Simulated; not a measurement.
# Na2O8Pt6, PBE: a self-consistent calculation at fixed positions

Program: an electronic-structure code (development build), plane waves with its own PAW datasets. The cell is strained, with displaced atoms. It was generated, and needn't be a real material.

## Input

Lengths are in Å, energies in eV and positions fractional. Keys for the starting density, mixing and convergence are left out.

```yaml
crystal:
  lattice:
    - [5.525055, -0.084418, -0.004484]
    - [-0.084418, 5.776042, 0.284517]
    - [-0.004484, 0.284517, 5.851847]
  atoms:
    - { symbol: Na, position: [0.004206, 0.046986, 0.997628] }
    - { symbol: Na, position: [0.4615, 0.526215, 0.505884] }
    - { symbol: O, position: [0.212274, 0.243679, 0.235993] }
    - { symbol: O, position: [0.244152, 0.725595, 0.758187] }
    - { symbol: O, position: [0.722763, 0.732335, 0.238905] }
    - { symbol: O, position: [0.738431, 0.251942, 0.771086] }
    - { symbol: O, position: [0.762021, 0.773766, 0.734858] }
    - { symbol: O, position: [0.776889, 0.241225, 0.254334] }
    - { symbol: O, position: [0.25738, 0.299841, 0.763086] }
    - { symbol: O, position: [0.289881, 0.729344, 0.211218] }
    - { symbol: Pt, position: [0.250979, 0.988895, 0.490147] }
    - { symbol: Pt, position: [0.516064, 0.752231, 0.001521] }
    - { symbol: Pt, position: [0.730037, 0.020533, 0.487898] }
    - { symbol: Pt, position: [0.508104, 0.293481, 0.986063] }
    - { symbol: Pt, position: [0.014075, 0.50562, 0.764573] }
    - { symbol: Pt, position: [0.018657, 0.503746, 0.261819] }
kpoints:
  mp_grid: { grid: [3, 3, 3], shift: [0.5, 0.5, 0.0] }
magnetization:
  spin_polarized: false
scf:
  occupations: { method: fermi_dirac }
  lower_state_search: "off"
hamiltonian:
  pseudopotentials: { kind: paw }
  xc: pbe
basis:
  ecutwfc: 420
```

## Result

- Free energy: -82635.9090 eV per cell, -5164.7443 eV per atom (its zero depends on the PAW datasets)
- Energy extrapolated to zero smearing: -82635.7953 eV per cell
- Valence electrons: 174
- k-points at the start of the run: 14
- Spin: not polarised

Electrons near each atom are the smooth valence density's integral over a sphere (radii in Å: Na 1.40, O 0.95, Pt 1.40). The spheres may overlap, only waves up to 11 Å⁻¹ are summed, and the values aren't ionic charges.

| Atom | Electrons |
|---|---|
| Na 1 | 8.59 |
| Na 2 | 8.66 |
| O 3 | 5.76 |
| O 4 | 5.88 |
| O 5 | 5.76 |
| O 6 | 5.77 |
| O 7 | 5.73 |
| O 8 | 5.85 |
| O 9 | 5.84 |
| O 10 | 5.89 |
| Pt 11 | 16.99 |
| Pt 12 | 18.02 |
| Pt 13 | 17.48 |
| Pt 14 | 17.52 |
| Pt 15 | 17.87 |
| Pt 16 | 17.43 |

Long-wave Fourier components of the smooth valence density, as its integral over the cell times exp(-iG·r), in electrons:

| h k l | d, Å | Re | Im |
|---|---|---|---|
| 0 0 1 | 5.831 | 3.20 | -0.40 |
| 0 1 0 | 5.753 | -6.85 | -0.39 |
| 1 0 0 | 5.523 | -1.96 | -2.94 |
| 0 1 1 | 4.311 | -16.2 | -5.45 |
| 1 -1 0 | 4.045 | -12.6 | 12.8 |
| 1 0 1 | 4.011 | -10.0 | 0.86 |
| 1 0 -1 | 4.009 | -10.3 | 2.94 |
| 1 1 0 | 3.926 | -7.52 | 1.26 |
| 0 1 -1 | 3.909 | -16.4 | 1.01 |
| 1 -1 -1 | 3.435 | 2.77 | -0.05 |
| 1 1 1 | 3.363 | -5.89 | -2.75 |
| 1 -1 1 | 3.222 | 9.99 | 0.54 |
| 1 1 -1 | 3.160 | 10.2 | -4.14 |
| 0 0 2 | 2.915 | 0.88 | 5.98 |

This state isn't known to be the ground state.
